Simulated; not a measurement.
# AuCl4Bi2, r2SCAN: a self-consistent calculation at fixed positions

Program: an electronic-structure code (development build), plane waves with its own PAW datasets. The cell is a known structure type with other elements put in, then strained and with its atoms displaced. It was generated, and needn't be a real material.

## Input

Lengths are in Å, energies in eV and positions fractional. Keys for the starting density, mixing and convergence are left out.

```yaml
crystal:
  lattice:
    - [7.229913, 0.105506, -0.234477]
    - [0.105506, 7.38068, 0.18243]
    - [-0.140169, 0.109055, 4.426052]
  atoms:
    - { symbol: Au, position: [0.995175, 0.009017, 0.989148] }
    - { symbol: Cl, position: [0.227623, 0.215811, 0.02621] }
    - { symbol: Cl, position: [0.771354, 0.215558, 0.984915] }
    - { symbol: Cl, position: [0.782518, 0.757676, 0.00814] }
    - { symbol: Cl, position: [0.235839, 0.776631, 0.998655] }
    - { symbol: Bi, position: [0.999342, 0.524352, 0.514248] }
    - { symbol: Bi, position: [0.500198, 0.998517, 0.488939] }
kpoints:
  mp_grid: { grid: [3, 3, 4], shift: [0.5, 0.0, 0.0] }
magnetization:
  spin_polarized: false
scf:
  occupations: { method: fermi_dirac }
  lower_state_search: "off"
hamiltonian:
  pseudopotentials: { kind: paw }
  xc: r2scan
basis:
  ecutwfc: 500
```

## Result

- Free energy: -42319.0455 eV per cell, -6045.5779 eV per atom (its zero depends on the PAW datasets)
- Energy extrapolated to zero smearing: -42318.9062 eV per cell
- Valence electrons: 77
- k-points at the start of the run: 19
- Spin: not polarised

Electrons near each atom are the smooth valence density's integral over a sphere (radii in Å: Au 1.40, Cl 1.28, Bi 1.40). The spheres may overlap, only waves up to 11 Å⁻¹ are summed, and the values aren't ionic charges.

| Atom | Electrons |
|---|---|
| Au 1 | 18.08 |
| Cl 2 | 6.23 |
| Cl 3 | 6.30 |
| Cl 4 | 6.16 |
| Cl 5 | 6.17 |
| Bi 6 | 12.51 |
| Bi 7 | 12.51 |

Long-wave Fourier components of the smooth valence density, as its integral over the cell times exp(-iG·r), in electrons:

| h k l | d, Å | Re | Im |
|---|---|---|---|
| 0 1 0 | 7.371 | 21.4 | 1.32 |
| 1 0 0 | 7.216 | 20.7 | 0.49 |
| 1 1 0 | 5.239 | -6.66 | 0.67 |
| 1 -1 0 | 5.078 | -6.65 | -1.07 |
| 0 0 1 | 4.415 | 13.9 | 0.65 |
| 1 0 -1 | 3.880 | 17.4 | -2.08 |
| 0 1 1 | 3.875 | 16.5 | -2.81 |
| 0 1 -1 | 3.706 | 16.4 | -1.44 |
| 0 2 0 | 3.686 | 15.2 | -6.04 |
| 1 0 1 | 3.661 | 15.0 | 2.64 |
| 2 0 0 | 3.608 | 15.3 | 1.78 |
| 1 -1 -1 | 3.474 | 31.1 | 2.45 |
| 1 1 -1 | 3.395 | 30.9 | -3.89 |
| 1 1 1 | 3.358 | 30.1 | 0.04 |

This state isn't known to be the ground state.
